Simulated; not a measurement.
# Pr2Lu2Se5Bi, a composed functional +U: a self-consistent calculation at fixed positions

Program: an electronic-structure code (development build), plane waves with its own PAW datasets. The cell is a crystal's, with a point defect. It was generated, and needn't be a real material.

## Input

Lengths are in Å, energies in eV and positions fractional. Keys for the starting density, mixing and convergence are left out.

```yaml
crystal:
  lattice:
    - [4.154727, -0.061108, -0.044656]
    - [2.176505, -6.737451, 0.03183]
    - [0.109989, 0.08222, -10.203318]
  atoms:
    - { symbol: Pr, position: [0.751968, 0.505078, 0.749157] }
    - { symbol: Pr, position: [0.262332, 0.490825, 0.248903] }
    - { symbol: Lu, position: [0.00359, 0.002866, 0.002693] }
    - { symbol: Lu, position: [0.004137, 0.005714, 0.504845] }
    - { symbol: Se, position: [0.354166, 0.284457, 0.939607] }
    - { symbol: Se, position: [0.647857, 0.714862, 0.443938] }
    - { symbol: Se, position: [0.632549, 0.715841, 0.05883] }
    - { symbol: Se, position: [0.350991, 0.287263, 0.56686] }
    - { symbol: Bi, position: [0.099988, 0.832645, 0.748894] }
    - { symbol: Se, position: [0.930222, 0.156515, 0.249194] }
kpoints:
  mp_grid: { grid: [5, 3, 2], shift: [0.5, 0.0, 0.5] }
magnetization:
  spin_polarized: false
scf:
  occupations: { method: fermi_dirac }
hamiltonian:
  pseudopotentials: { kind: paw }
  xc: { exchange: slater, correlation: pbe }
  hubbard:
    projectors: all-electron-ortho-atomic
    sites: [{ species: Pr, l: f, u: 5.14, j: 0.43 }]
total_charge: 2
basis:
  ecutwfc: 420
```

## Result

- Free energy: -80929.1490 eV per cell, -8092.9149 eV per atom (its zero depends on the PAW datasets)
- Energy extrapolated to zero smearing: -80929.0409 eV per cell
- Valence electrons: 169
- k-points at the start of the run: 15
- Spin: not polarised

Electrons near each atom are the smooth valence density's integral over a sphere (radii in Å: Pr 1.40, Lu 1.40, Se 1.40, Bi 1.40). The spheres may overlap, only waves up to 11 Å⁻¹ are summed, and the values aren't ionic charges.

| Atom | Electrons |
|---|---|
| Pr 1 | 10.21 |
| Pr 2 | 10.11 |
| Lu 3 | 22.78 |
| Lu 4 | 22.75 |
| Se 5 | 14.80 |
| Se 6 | 14.79 |
| Se 7 | 14.79 |
| Se 8 | 14.83 |
| Bi 9 | 12.95 |
| Se 10 | 14.91 |

Eigenvalues of the Hubbard occupation matrices (for one spin):

- Pr 1 4f: 0.00 0.01 0.01 0.01 0.01 0.02 0.97
- Pr 2 4f: 0.00 0.01 0.01 0.01 0.01 0.01 0.99

Long-wave Fourier components of the smooth valence density, as its integral over the cell times exp(-iG·r), in electrons:

| h k l | d, Å | Re | Im |
|---|---|---|---|
| 0 0 1 | 10.200 | 0.17 | 0.07 |
| 0 1 0 | 6.704 | 26.0 | -2.49 |
| 0 1 -1 | 5.646 | 3.04 | 1.80 |
| 0 1 1 | 5.560 | -2.45 | -1.98 |
| 0 0 2 | 5.100 | 38.6 | -3.70 |
| 0 1 -2 | 4.092 | 35.1 | 3.78 |
| 0 1 2 | 4.027 | 34.0 | 0.82 |
| 1 1 0 | 4.000 | 27.2 | -4.98 |
| 1 0 0 | 3.934 | 26.8 | -2.26 |
| 1 1 1 | 3.745 | -9.49 | -2.71 |
| 1 1 -1 | 3.704 | 11.1 | 2.74 |
| 1 0 1 | 3.702 | 10.0 | -3.34 |
| 1 0 -1 | 3.639 | -12.2 | 1.90 |
| 0 0 3 | 3.400 | 0.82 | 4.70 |

This state isn't known to be the ground state.
